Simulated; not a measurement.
# As4Cu4Br4S8, r2SCAN: a self-consistent calculation at fixed positions

Program: an electronic-structure code (development build), plane waves with its own PAW datasets. The cell is a known structure type with other elements put in, then strained and with its atoms displaced. It was generated, and needn't be a real material.

## Input

Lengths are in Å, energies in eV and positions fractional. Keys for the starting density, mixing and convergence are left out.

```yaml
crystal:
  lattice:
    - [-0.293692, 7.567856, -0.039456]
    - [6.186244, -2.133619, 0.002668]
    - [0.040745, 3.825413, -9.111207]
  atoms:
    - { symbol: As, position: [0.491601, 0.564389, 0.32539] }
    - { symbol: As, position: [0.004797, 0.582379, 0.273041] }
    - { symbol: As, position: [0.030746, 0.47955, 0.709076] }
    - { symbol: As, position: [0.493133, 0.413281, 0.691992] }
    - { symbol: Cu, position: [0.028789, 0.965062, 0.987905], spin: 1.0 }
    - { symbol: Cu, position: [0.485771, 0.944566, 0.002482], spin: 1.0 }
    - { symbol: Cu, position: [0.216371, 0.984355, 0.546763], spin: 1.0 }
    - { symbol: Cu, position: [0.753059, 0.012019, 0.490454], spin: 1.0 }
    - { symbol: Br, position: [0.172062, 0.683521, 0.940178] }
    - { symbol: Br, position: [0.700264, 0.753907, 0.929484] }
    - { symbol: Br, position: [0.252781, 0.282935, 0.090849] }
    - { symbol: Br, position: [0.776255, 0.230302, 0.067427] }
    - { symbol: S, position: [0.414964, 0.716843, 0.542313] }
    - { symbol: S, position: [0.914841, 0.707021, 0.536179] }
    - { symbol: S, position: [0.074007, 0.285351, 0.473082] }
    - { symbol: S, position: [0.60996, 0.30093, 0.456327] }
    - { symbol: S, position: [0.343794, 0.847883, 0.242101] }
    - { symbol: S, position: [0.834878, 0.865225, 0.254789] }
    - { symbol: S, position: [0.161559, 0.156216, 0.737258] }
    - { symbol: S, position: [0.632455, 0.147327, 0.754306] }
kpoints:
  mp_grid: { grid: [3, 3, 2], shift: [0.5, 0.0, 0.5] }
magnetization:
  spin_polarized: true
scf:
  occupations: { method: methfessel_paxton, width: 0.0194 }
hamiltonian:
  pseudopotentials: { kind: paw }
  xc: r2scan
basis:
  ecutwfc: 500
```

## Result

- Free energy: -64401.8215 eV per cell, -3220.0911 eV per atom (its zero depends on the PAW datasets)
- Energy extrapolated to zero smearing: -64401.8216 eV per cell
- Valence electrons: 212
- k-points at the start of the run: 9
- Spin: collinear

Electrons near each atom are the smooth valence density's integral over a sphere (radii in Å: As 1.40, Cu 1.40, Br 1.40, S 1.32). The spheres may overlap, only waves up to 11 Å⁻¹ are summed, and the values aren't ionic charges. The spin moments are the program's own, from other spheres that don't overlap.

| Atom | Electrons | Spin moment, μB |
|---|---|---|
| As 1 | 13.80 | 0.00 |
| As 2 | 13.62 | -0.01 |
| As 3 | 13.53 | 0.00 |
| As 4 | 13.87 | 0.00 |
| Cu 5 | 18.33 | 0.28 |
| Cu 6 | 18.57 | 0.26 |
| Cu 7 | 18.58 | 0.02 |
| Cu 8 | 18.39 | -0.01 |
| Br 9 | 6.14 | 0.04 |
| Br 10 | 6.18 | 0.08 |
| Br 11 | 6.06 | 0.08 |
| Br 12 | 6.07 | 0.10 |
| S 13 | 5.38 | 0.01 |
| S 14 | 5.17 | 0.02 |
| S 15 | 5.17 | 0.04 |
| S 16 | 5.27 | 0.01 |
| S 17 | 5.20 | 0.08 |
| S 18 | 5.21 | 0.04 |
| S 19 | 5.46 | 0.04 |
| S 20 | 5.11 | 0.02 |

Long-wave Fourier components of the smooth valence density, as its integral over the cell times exp(-iG·r), in electrons:

| h k l | d, Å | Re | Im |
|---|---|---|---|
| 0 0 1 | 9.091 | -14.9 | 4.85 |
| 1 0 1 | 6.616 | 10.1 | -3.78 |
| 1 0 0 | 6.543 | 5.02 | -7.68 |
| 0 1 0 | 6.097 | 24.7 | 12.7 |
| 1 -1 0 | 5.505 | -1.51 | -0.52 |
| 1 -1 1 | 5.481 | 1.88 | 1.26 |
| 0 1 1 | 5.117 | 34.4 | 12.3 |
| 0 1 -1 | 5.012 | -3.51 | 5.88 |
| 1 0 2 | 4.636 | -15.2 | 0.00 |
| 1 0 -1 | 4.561 | -6.18 | -5.54 |
| 0 0 2 | 4.545 | 35.1 | -8.00 |
| 1 -1 -1 | 4.192 | -14.6 | -2.16 |
| 1 -1 2 | 4.160 | -9.24 | 10.6 |
| 1 1 1 | 3.887 | -8.98 | -6.21 |

This state isn't known to be the ground state.
